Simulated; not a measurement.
# Ho4InGe4Ru2, PBE: a self-consistent calculation at fixed positions

Program: an electronic-structure code (development build), plane waves with its own PAW datasets. The cell is a known structure type with other elements put in, then strained and with its atoms displaced. It was generated, and needn't be a real material.

## Input

Lengths are in Å, energies in eV and positions fractional. Keys for the starting density, mixing and convergence are left out.

```yaml
crystal:
  lattice:
    - [0.036599, 4.388366, -0.109967]
    - [7.891349, -2.127363, 0.157945]
    - [2.206612, 0.192519, -6.573645]
  atoms:
    - { symbol: Ho, position: [0.401222, 0.828239, 0.385604] }
    - { symbol: Ho, position: [0.588317, 0.183163, 0.614643] }
    - { symbol: Ho, position: [0.336329, 0.699277, 0.932634] }
    - { symbol: Ho, position: [0.645257, 0.300684, 0.073418] }
    - { symbol: In, position: [4.6e-05, 0.995556, 0.000899] }
    - { symbol: Ge, position: [0.215234, 0.416422, 0.732131] }
    - { symbol: Ge, position: [0.813304, 0.607636, 0.260729] }
    - { symbol: Ge, position: [0.068907, 0.12775, 0.343936] }
    - { symbol: Ge, position: [0.943625, 0.883184, 0.6734] }
    - { symbol: Ru, position: [0.220806, 0.428176, 0.355036] }
    - { symbol: Ru, position: [0.783333, 0.569707, 0.651423] }
kpoints:
  mp_grid: { grid: [4, 3, 3], shift: [0.0, 0.0, 0.5] }
magnetization:
  spin_polarized: false
scf:
  occupations: { method: fermi_dirac }
  lower_state_search: "off"
hamiltonian:
  pseudopotentials: { kind: paw }
  xc: pbe
basis:
  ecutwfc: 420
```

## Result

- Free energy: -79810.0593 eV per cell, -7255.4599 eV per atom (its zero depends on the PAW datasets)
- Energy extrapolated to zero smearing: -79808.6850 eV per cell
- Valence electrons: 185
- k-points at the start of the run: 19
- Spin: not polarised

Electrons near each atom are the smooth valence density's integral over a sphere (radii in Å: Ho 1.40, In 1.40, Ge 1.40, Ru 1.40). The spheres may overlap, only waves up to 11 Å⁻¹ are summed, and the values aren't ionic charges.

| Atom | Electrons |
|---|---|
| Ho 1 | 18.99 |
| Ho 2 | 19.00 |
| Ho 3 | 18.99 |
| Ho 4 | 18.99 |
| In 5 | 11.54 |
| Ge 6 | 13.18 |
| Ge 7 | 13.10 |
| Ge 8 | 13.25 |
| Ge 9 | 13.20 |
| Ru 10 | 15.23 |
| Ru 11 | 15.22 |

Long-wave Fourier components of the smooth valence density, as its integral over the cell times exp(-iG·r), in electrons:

| h k l | d, Å | Re | Im |
|---|---|---|---|
| 0 1 0 | 7.531 | -12.6 | 0.52 |
| 0 0 1 | 6.595 | -15.4 | 0.32 |
| 0 1 1 | 5.943 | -7.49 | 1.62 |
| 0 1 -1 | 4.347 | -0.49 | 3.30 |
| 1 -1 0 | 4.209 | -4.68 | -3.70 |
| 1 0 0 | 4.209 | -3.41 | -3.50 |
| 0 2 1 | 3.810 | -9.14 | 3.52 |
| 1 0 1 | 3.787 | -6.07 | 0.99 |
| 0 2 0 | 3.766 | -11.9 | 0.82 |
| 1 -1 -1 | 3.607 | -5.74 | -1.58 |
| 1 -1 1 | 3.492 | 1.18 | 0.15 |
| 0 1 2 | 3.430 | -8.79 | 0.35 |
| 1 0 -1 | 3.349 | 3.48 | 1.39 |
| 1 -2 0 | 3.302 | 16.6 | 0.98 |

This state isn't known to be the ground state.
